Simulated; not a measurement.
# Rb2Te6Mo, PBEsol with spin-orbit coupling: a self-consistent calculation at fixed positions

Program: an electronic-structure code (development build), plane waves with its own PAW datasets. The cell is a known structure type with other elements put in, at an estimated volume. It was generated, and needn't be a real material.

## Input

Lengths are in Å, energies in eV and positions fractional. Keys for the starting density, mixing and convergence are left out.

```yaml
crystal:
  lattice:
    - [0.0, 5.255084, 5.255084]
    - [5.255084, 0.0, 5.255084]
    - [5.255084, 5.255084, 0.0]
  atoms:
    - { symbol: Rb, position: [0.25, 0.25, 0.25] }
    - { symbol: Rb, position: [0.75, 0.75, 0.75] }
    - { symbol: Te, position: [0.75979, 0.24021, 0.24021] }
    - { symbol: Te, position: [0.24021, 0.75979, 0.24021] }
    - { symbol: Te, position: [0.24021, 0.75979, 0.75979] }
    - { symbol: Te, position: [0.75979, 0.24021, 0.75979] }
    - { symbol: Te, position: [0.24021, 0.24021, 0.75979] }
    - { symbol: Te, position: [0.75979, 0.75979, 0.24021] }
    - { symbol: Mo, position: [0.0, 0.0, 0.0] }
kpoints:
  mp_grid: { grid: [3, 3, 3], shift: [0.0, 0.0, 0.0] }
magnetization:
  noncollinear: true
  spin_orbit: true
scf:
  occupations: { method: fermi_dirac }
hamiltonian:
  pseudopotentials: { kind: paw_fr }
  xc: pbesol
basis:
  ecutwfc: 420
```

## Result

- Free energy: -52759.3603 eV per cell, -5862.1511 eV per atom (its zero depends on the PAW datasets)
- Energy extrapolated to zero smearing: -52759.2161 eV per cell
- Valence electrons: 128
- k-points at the start of the run: 4
- Spin: spinor wavefunctions, with every site's spin moment under 0.01 μB

Electrons near each atom are the smooth valence density's integral over a sphere (radii in Å: Rb 1.40, Te 1.40, Mo 1.40). The spheres may overlap, only waves up to 11 Å⁻¹ are summed, and the values aren't ionic charges.

| Atom | Electrons |
|---|---|
| Rb 1 | 7.46 |
| Rb 2 | 7.46 |
| Te 3 | 14.11 |
| Te 4 | 14.11 |
| Te 5 | 14.11 |
| Te 6 | 14.11 |
| Te 7 | 14.11 |
| Te 8 | 14.11 |
| Mo 9 | 13.20 |

Long-wave Fourier components of the smooth valence density, as its integral over the cell times exp(-iG·r), in electrons:

| h k l | d, Å | Re | Im |
|---|---|---|---|
| 0 0 1 | 6.068 | 16.9 | 0.00 |
| 0 1 0 | 6.068 | 16.9 | 0.00 |
| 1 0 0 | 6.068 | 16.9 | 0.00 |
| 1 1 1 | 6.068 | 16.9 | 0.00 |
| 0 1 1 | 5.255 | 24.4 | 0.00 |
| 1 0 1 | 5.255 | 24.4 | 0.00 |
| 1 1 0 | 5.255 | 24.4 | 0.00 |
| 0 1 -1 | 3.716 | -1.99 | 0.00 |
| 1 0 -1 | 3.716 | -1.99 | 0.00 |
| 1 1 2 | 3.716 | -1.99 | 0.00 |
| 1 2 1 | 3.716 | -1.99 | 0.00 |
| 1 -1 0 | 3.716 | -1.99 | 0.00 |
| 2 1 1 | 3.716 | -1.99 | 0.00 |
| 0 1 2 | 3.169 | 7.01 | 0.00 |

This state isn't known to be the ground state.
